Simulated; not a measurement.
# Cu2C2O6, r2SCAN: a self-consistent calculation at fixed positions

Program: an electronic-structure code (development build), plane waves with its own PAW datasets. The cell is disordered. It was generated, and needn't be a real material.

## Input

Lengths are in Å, energies in eV and positions fractional. Keys for the starting density, mixing and convergence are left out.

```yaml
crystal:
  lattice:
    - [4.969589, 0.095784, -0.591575]
    - [0.670411, 4.71142, 0.52346]
    - [0.022582, -0.038941, 4.866203]
  atoms:
    - { symbol: Cu, position: [0.06848, 0.401174, 0.724432] }
    - { symbol: Cu, position: [0.325114, 0.914706, 0.474747] }
    - { symbol: C, position: [0.600236, 0.565152, 0.857058] }
    - { symbol: C, position: [0.827796, 0.566101, 0.242401] }
    - { symbol: O, position: [0.640382, 0.173159, 0.731321] }
    - { symbol: O, position: [0.848304, 0.988386, 0.25368] }
    - { symbol: O, position: [0.282311, 0.645857, 0.080771] }
    - { symbol: O, position: [0.535117, 0.293919, 0.229312] }
    - { symbol: O, position: [0.407668, 0.012601, 0.987394] }
    - { symbol: O, position: [0.98355, 0.905145, 0.804575] }
kpoints:
  mp_grid: { grid: [4, 4, 4], shift: [0.0, 0.0, 0.0] }
magnetization:
  spin_polarized: false
scf:
  occupations: { method: tetrahedron }
  lower_state_search: "off"
hamiltonian:
  pseudopotentials: { kind: paw }
  xc: r2scan
basis:
  ecutwfc: 500
```

## Result

- Free energy: -17141.3989 eV per cell, -1714.1399 eV per atom (its zero depends on the PAW datasets)
- Valence electrons: 82
- k-points at the start of the run: 36
- Spin: not polarised

Electrons near each atom are the smooth valence density's integral over a sphere (radii in Å: Cu 1.40, C 1.06, O 0.95). The spheres may overlap, only waves up to 11 Å⁻¹ are summed, and the values aren't ionic charges.

| Atom | Electrons |
|---|---|
| Cu 1 | 17.90 |
| Cu 2 | 17.88 |
| C 3 | 3.01 |
| C 4 | 2.94 |
| O 5 | 5.26 |
| O 6 | 5.25 |
| O 7 | 5.31 |
| O 8 | 5.25 |
| O 9 | 5.26 |
| O 10 | 5.24 |

Long-wave Fourier components of the smooth valence density, as the integral over the cell of the density times exp(-iG·r), in electrons:

| h k l | d, Å | Re | Im |
|---|---|---|---|
| 1 0 0 | 4.910 | 1.04 | -15.4 |
| 0 0 1 | 4.800 | -5.69 | 10.8 |
| 0 1 0 | 4.702 | 7.94 | -1.34 |
| 1 1 0 | 3.702 | -4.65 | -6.69 |
| 1 0 -1 | 3.681 | -4.01 | -6.89 |
| 0 1 1 | 3.582 | 0.02 | -11.9 |
| 1 0 1 | 3.228 | 3.96 | 23.7 |
| 0 1 -1 | 3.173 | -18.4 | 7.54 |
| 1 -1 0 | 3.156 | -21.6 | -1.06 |
| 1 1 -1 | 2.936 | 0.03 | 27.2 |
| 1 1 1 | 2.926 | 5.13 | 0.48 |
| 1 -1 -1 | 2.862 | 21.6 | 10.0 |
| 1 -1 1 | 2.457 | -0.95 | -1.34 |
| 2 0 0 | 2.455 | 3.62 | 4.41 |

This state isn't known to be the ground state.
